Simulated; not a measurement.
# Nb3Mn3Ge3, PBE: a self-consistent calculation at fixed positions

Program: an electronic-structure code (development build), plane waves with its own PAW datasets. The cell is disordered. It was generated, and needn't be a real material.

## Input

Lengths are in Å, energies in eV and positions fractional. Keys for the starting density, mixing and convergence are left out.

```yaml
crystal:
  lattice:
    - [5.361606, -0.948035, 0.109084]
    - [-1.286117, 6.106979, 1.417443]
    - [0.860236, -0.63196, 4.712113]
  atoms:
    - { symbol: Nb, position: [0.667506, 0.322024, 0.325851] }
    - { symbol: Nb, position: [0.205348, 0.504872, 0.397302] }
    - { symbol: Nb, position: [0.353902, 0.948585, 0.095655] }
    - { symbol: Mn, position: [0.393868, 0.381001, 0.833685] }
    - { symbol: Mn, position: [0.730019, 0.743333, 0.110263] }
    - { symbol: Mn, position: [0.498841, 0.885043, 0.567657] }
    - { symbol: Ge, position: [0.987225, 0.099319, 0.29411] }
    - { symbol: Ge, position: [0.082051, 0.5815, 0.920638] }
    - { symbol: Ge, position: [0.900604, 0.768357, 0.592589] }
kpoints:
  mp_grid: { grid: [4, 3, 4], shift: [0.5, 0.0, 0.5] }
magnetization:
  spin_polarized: false
scf:
  occupations: { method: fermi_dirac }
  lower_state_search: "off"
hamiltonian:
  pseudopotentials: { kind: paw }
  xc: pbe
basis:
  ecutwfc: 420
```

## Result

- Free energy: -38233.6005 eV per cell, -4248.1778 eV per atom (its zero depends on the PAW datasets)
- Energy extrapolated to zero smearing: -38233.3822 eV per cell
- Valence electrons: 126
- k-points at the start of the run: 24
- Spin: not polarised

Electrons near each atom are the smooth valence density's integral over a sphere (radii in Å: Nb 1.40, Mn 1.40, Ge 1.40). The spheres may overlap, only waves up to 11 Å⁻¹ are summed, and the values aren't ionic charges.

| Atom | Electrons |
|---|---|
| Nb 1 | 11.44 |
| Nb 2 | 11.58 |
| Nb 3 | 11.51 |
| Mn 4 | 14.39 |
| Mn 5 | 14.73 |
| Mn 6 | 14.78 |
| Ge 7 | 13.44 |
| Ge 8 | 13.54 |
| Ge 9 | 13.26 |

Long-wave Fourier components of the smooth valence density, as its integral over the cell times exp(-iG·r), in electrons:

| h k l | d, Å | Re | Im |
|---|---|---|---|
| 0 1 0 | 5.907 | -4.92 | 18.5 |
| 1 0 0 | 4.914 | -1.01 | -2.10 |
| 1 -1 0 | 4.778 | 4.30 | 3.21 |
| 0 0 1 | 4.665 | -2.33 | -11.1 |
| 0 1 1 | 3.954 | -18.0 | -11.1 |
| 1 0 1 | 3.918 | 10.4 | -15.1 |
| 1 -1 1 | 3.577 | 8.89 | -9.30 |
| 0 1 -1 | 3.425 | -1.85 | 12.2 |
| 1 1 0 | 3.222 | -15.4 | 14.4 |
| 1 -1 -1 | 3.141 | -1.89 | -6.81 |
| 1 -2 0 | 3.108 | -1.05 | 5.11 |
| 1 1 1 | 3.023 | -26.3 | -11.0 |
| 1 0 -1 | 3.020 | -11.1 | 0.99 |
| 0 2 0 | 2.954 | -1.61 | 13.3 |

This state isn't known to be the ground state.
